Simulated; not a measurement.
# Cs8Pd4C8, r2SCAN: a self-consistent calculation at fixed positions

Program: an electronic-structure code (development build), plane waves with its own PAW datasets. The cell is disordered. It was generated, and needn't be a real material.

## Input

Lengths are in Å, energies in eV and positions fractional. Keys for the starting density, mixing and convergence are left out.

```yaml
crystal:
  lattice:
    - [7.470459, -0.777602, -1.358361]
    - [-1.275664, 8.24215, -1.527143]
    - [-0.696761, 1.473132, 9.550117]
  atoms:
    - { symbol: Cs, position: [0.357553, 0.708143, 0.352341] }
    - { symbol: Cs, position: [0.378992, 0.089165, 0.790323] }
    - { symbol: Cs, position: [0.995715, 0.747357, 0.559204] }
    - { symbol: Cs, position: [0.892622, 0.408051, 0.181518] }
    - { symbol: Cs, position: [0.750691, 0.088914, 0.43625] }
    - { symbol: Cs, position: [0.580124, 0.709076, 0.753672] }
    - { symbol: Cs, position: [0.38291, 0.456451, 0.027754] }
    - { symbol: Cs, position: [0.982035, 0.045523, 0.982086] }
    - { symbol: Pd, position: [0.521229, 0.375377, 0.362122] }
    - { symbol: Pd, position: [0.197622, 0.213139, 0.40197] }
    - { symbol: Pd, position: [0.368333, 0.84089, 0.041211] }
    - { symbol: Pd, position: [0.870747, 0.470158, 0.844513] }
    - { symbol: C, position: [0.688724, 0.609795, 0.294777] }
    - { symbol: C, position: [0.820353, 0.827461, 0.269646] }
    - { symbol: C, position: [0.106766, 0.701161, 0.866755] }
    - { symbol: C, position: [0.949098, 0.407191, 0.545067] }
    - { symbol: C, position: [0.207627, 0.462892, 0.53938] }
    - { symbol: C, position: [0.663728, 0.260512, 0.669206] }
    - { symbol: C, position: [0.718613, 0.464048, 0.587065] }
    - { symbol: C, position: [0.076772, 0.914689, 0.262863] }
kpoints:
  mp_grid: { grid: [3, 2, 2], shift: [0.0, 0.0, 0.0] }
magnetization:
  spin_polarized: false
scf:
  occupations: { method: fermi_dirac }
  lower_state_search: "off"
hamiltonian:
  pseudopotentials: { kind: paw }
  xc: r2scan
basis:
  ecutwfc: 500
```

## Result

- Free energy: -75411.2424 eV per cell, -3770.5621 eV per atom (its zero depends on the PAW datasets)
- Energy extrapolated to zero smearing: -75411.0121 eV per cell
- Valence electrons: 176
- k-points at the start of the run: 8
- Spin: not polarised

Electrons near each atom are the smooth valence density's integral over a sphere (radii in Å: Cs 1.40, Pd 1.40, C 1.06). The spheres may overlap, only waves up to 11 Å⁻¹ are summed, and the values aren't ionic charges.

| Atom | Electrons |
|---|---|
| Cs 1 | 6.72 |
| Cs 2 | 6.71 |
| Cs 3 | 6.76 |
| Cs 4 | 6.70 |
| Cs 5 | 6.73 |
| Cs 6 | 6.69 |
| Cs 7 | 6.71 |
| Cs 8 | 6.69 |
| Pd 9 | 17.16 |
| Pd 10 | 17.04 |
| Pd 11 | 17.12 |
| Pd 12 | 17.10 |
| C 13 | 3.26 |
| C 14 | 3.21 |
| C 15 | 3.19 |
| C 16 | 3.21 |
| C 17 | 3.18 |
| C 18 | 3.23 |
| C 19 | 3.29 |
| C 20 | 3.16 |

Long-wave Fourier components of the smooth valence density, as its integral over the cell times exp(-iG·r), in electrons:

| h k l | d, Å | Re | Im |
|---|---|---|---|
| 0 0 1 | 9.322 | -9.11 | -13.1 |
| 0 1 0 | 8.256 | -23.1 | -7.68 |
| 1 0 0 | 7.175 | -3.87 | -5.98 |
| 1 0 -1 | 6.622 | 14.8 | -16.4 |
| 0 1 -1 | 6.440 | 15.9 | 31.3 |
| 1 -1 0 | 6.151 | -3.15 | -18.2 |
| 0 1 1 | 5.950 | 0.09 | 19.6 |
| 1 -1 -1 | 5.601 | -35.1 | 29.5 |
| 1 0 1 | 5.060 | -14.7 | 7.21 |
| 1 1 0 | 4.893 | 5.02 | -24.7 |
| 1 1 -1 | 4.818 | -2.77 | -7.03 |
| 1 -1 1 | 4.768 | -18.6 | -19.9 |
| 0 0 2 | 4.661 | 8.82 | 36.4 |
| 1 0 -2 | 4.508 | 0.57 | -20.8 |

This state isn't known to be the ground state.
